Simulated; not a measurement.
# Se2Cd4Cl4O6, a composed functional: a self-consistent calculation at fixed positions

Program: an electronic-structure code (development build), plane waves with its own PAW datasets. The cell is a known structure type with other elements put in, then strained and with its atoms displaced. It was generated, and needn't be a real material.

## Input

Lengths are in Å, energies in eV and positions fractional. Keys for the starting density, mixing and convergence are left out.

```yaml
crystal:
  lattice:
    - [6.484903, -0.234146, 0.11467]
    - [0.607654, 6.250277, 0.003704]
    - [2.975002, 2.431108, 6.821179]
  atoms:
    - { symbol: Se, position: [0.229394, 0.23753, 0.759602] }
    - { symbol: Se, position: [0.767754, 0.758649, 0.241746] }
    - { symbol: Cd, position: [0.721803, 0.564951, 0.728818] }
    - { symbol: Cd, position: [0.279738, 0.441328, 0.264704] }
    - { symbol: Cd, position: [0.273959, 0.817494, 0.537873] }
    - { symbol: Cd, position: [0.72721, 0.172898, 0.462566] }
    - { symbol: Cl, position: [0.140874, 0.07673, 0.244381] }
    - { symbol: Cl, position: [0.850461, 0.928491, 0.755882] }
    - { symbol: Cl, position: [0.691257, 0.302668, 0.08863] }
    - { symbol: Cl, position: [0.297751, 0.699369, 0.919322] }
    - { symbol: O, position: [0.514483, 0.341118, 0.695466] }
    - { symbol: O, position: [0.484961, 0.660977, 0.295816] }
    - { symbol: O, position: [0.330051, 0.168323, 0.535145] }
    - { symbol: O, position: [0.658756, 0.831706, 0.467381] }
    - { symbol: O, position: [0.096152, 0.507684, 0.651158] }
    - { symbol: O, position: [0.906187, 0.497844, 0.357281] }
kpoints:
  mp_grid: { grid: [3, 3, 3], shift: [0.0, 0.0, 0.5] }
magnetization:
  spin_polarized: false
scf:
  occupations: { method: fermi_dirac }
  lower_state_search: "off"
hamiltonian:
  pseudopotentials: { kind: paw }
  xc: { exchange: rpw86, correlation: lyp }
basis:
  ecutwfc: 420
```

## Result

- Free energy: -52026.7449 eV per cell, -3251.6716 eV per atom (its zero depends on the PAW datasets)
- Energy extrapolated to zero smearing: -52026.7449 eV per cell
- Valence electrons: 176
- k-points at the start of the run: 14
- Spin: not polarised

Electrons near each atom are the smooth valence density's integral over a sphere (radii in Å: Se 1.40, Cd 1.40, Cl 1.28, O 0.95). The spheres may overlap, only waves up to 11 Å⁻¹ are summed, and the values aren't ionic charges.

| Atom | Electrons |
|---|---|
| Se 1 | 15.46 |
| Se 2 | 15.43 |
| Cd 3 | 18.65 |
| Cd 4 | 18.70 |
| Cd 5 | 18.77 |
| Cd 6 | 18.72 |
| Cl 7 | 6.25 |
| Cl 8 | 6.25 |
| Cl 9 | 6.23 |
| Cl 10 | 6.24 |
| O 11 | 5.67 |
| O 12 | 5.68 |
| O 13 | 5.69 |
| O 14 | 5.70 |
| O 15 | 5.65 |
| O 16 | 5.63 |

Long-wave Fourier components of the smooth valence density, as its integral over the cell times exp(-iG·r), in electrons:

| h k l | d, Å | Re | Im |
|---|---|---|---|
| 0 0 1 | 6.770 | -48.2 | -0.13 |
| 1 0 0 | 5.972 | -12.5 | -0.15 |
| 0 1 0 | 5.870 | -20.2 | 1.21 |
| 1 0 1 | 5.708 | 9.96 | -0.37 |
| 0 1 1 | 5.489 | -3.78 | -0.10 |
| 1 1 1 | 4.622 | 13.4 | -0.67 |
| 1 -1 0 | 4.373 | 14.2 | 1.43 |
| 1 1 0 | 4.022 | -5.52 | 0.45 |
| 0 1 -1 | 3.822 | -16.1 | -0.98 |
| 1 0 -1 | 3.806 | 2.25 | -1.43 |
| 1 -1 1 | 3.712 | 45.8 | -0.38 |
| 1 1 2 | 3.640 | 37.8 | -0.30 |
| 1 -1 -1 | 3.636 | -5.04 | -0.47 |
| 1 0 2 | 3.604 | -12.9 | 1.07 |

This state isn't known to be the ground state.
